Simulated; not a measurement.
# Fe8Ho4, PBE: a self-consistent calculation at fixed positions

Program: an electronic-structure code (development build), plane waves with its own PAW datasets. The cell is a known structure type with other elements put in, then strained and with its atoms displaced. It was generated, and needn't be a real material.

## Input

Lengths are in Å, energies in eV and positions fractional. Keys for the starting density, mixing and convergence are left out.

```yaml
crystal:
  lattice:
    - [5.332166, -0.006195, -0.002126]
    - [-2.671448, 4.414276, -0.057355]
    - [-0.003472, -0.110171, 8.550309]
  atoms:
    - { symbol: Fe, position: [0.04376, 0.014731, 0.982639] }
    - { symbol: Fe, position: [0.055241, 0.99761, 0.512414] }
    - { symbol: Ho, position: [0.363668, 0.6735, 0.087243] }
    - { symbol: Ho, position: [0.725403, 0.347332, 0.576552] }
    - { symbol: Ho, position: [0.295315, 0.597296, 0.436317] }
    - { symbol: Ho, position: [0.706849, 0.355014, 0.938058] }
    - { symbol: Fe, position: [0.934571, 0.691345, 0.253495] }
    - { symbol: Fe, position: [0.134824, 0.850609, 0.738428] }
    - { symbol: Fe, position: [0.296888, 0.158079, 0.250009] }
    - { symbol: Fe, position: [0.177599, 0.361243, 0.767086] }
    - { symbol: Fe, position: [0.825408, 0.124646, 0.235666] }
    - { symbol: Fe, position: [0.638099, 0.739684, 0.737077] }
kpoints:
  mp_grid: { grid: [4, 4, 2], shift: [0.0, 0.5, 0.0] }
magnetization:
  spin_polarized: false
scf:
  occupations: { method: fermi_dirac }
  lower_state_search: "off"
hamiltonian:
  pseudopotentials: { kind: paw }
  xc: pbe
basis:
  ecutwfc: 420
```

## Result

- Free energy: -81107.8674 eV per cell, -6758.9889 eV per atom (its zero depends on the PAW datasets)
- Energy extrapolated to zero smearing: -81106.3966 eV per cell
- Valence electrons: 212
- k-points at the start of the run: 16
- Spin: not polarised

Electrons near each atom are the smooth valence density's integral over a sphere (radii in Å: Fe 1.40, Ho 1.40). The spheres may overlap, only waves up to 11 Å⁻¹ are summed, and the values aren't ionic charges.

| Atom | Electrons |
|---|---|
| Fe 1 | 15.70 |
| Fe 2 | 15.79 |
| Ho 3 | 19.14 |
| Ho 4 | 19.15 |
| Ho 5 | 19.17 |
| Ho 6 | 19.07 |
| Fe 7 | 15.82 |
| Fe 8 | 15.92 |
| Fe 9 | 15.85 |
| Fe 10 | 15.82 |
| Fe 11 | 15.63 |
| Fe 12 | 15.76 |

Long-wave Fourier components of the smooth valence density, as its integral over the cell times exp(-iG·r), in electrons:

| h k l | d, Å | Re | Im |
|---|---|---|---|
| 0 0 1 | 8.548 | -0.29 | 1.39 |
| 1 -1 0 | 4.568 | 11.2 | -4.69 |
| 1 0 0 | 4.558 | 24.2 | -12.0 |
| 0 1 0 | 4.410 | -3.74 | 2.31 |
| 0 0 2 | 4.274 | -13.1 | -7.06 |
| 1 -1 1 | 4.050 | 8.00 | 8.50 |
| 1 0 -1 | 4.046 | 3.54 | 6.05 |
| 1 -1 -1 | 4.008 | -5.47 | -4.51 |
| 1 0 1 | 3.999 | -14.3 | 3.11 |
| 0 1 -1 | 3.962 | 3.95 | 7.95 |
| 0 1 1 | 3.878 | 4.51 | -11.6 |
| 1 -1 2 | 3.141 | -9.54 | 4.18 |
| 1 0 -2 | 3.140 | -13.0 | -3.22 |
| 0 1 -2 | 3.110 | -14.7 | -3.81 |

This state isn't known to be the ground state.
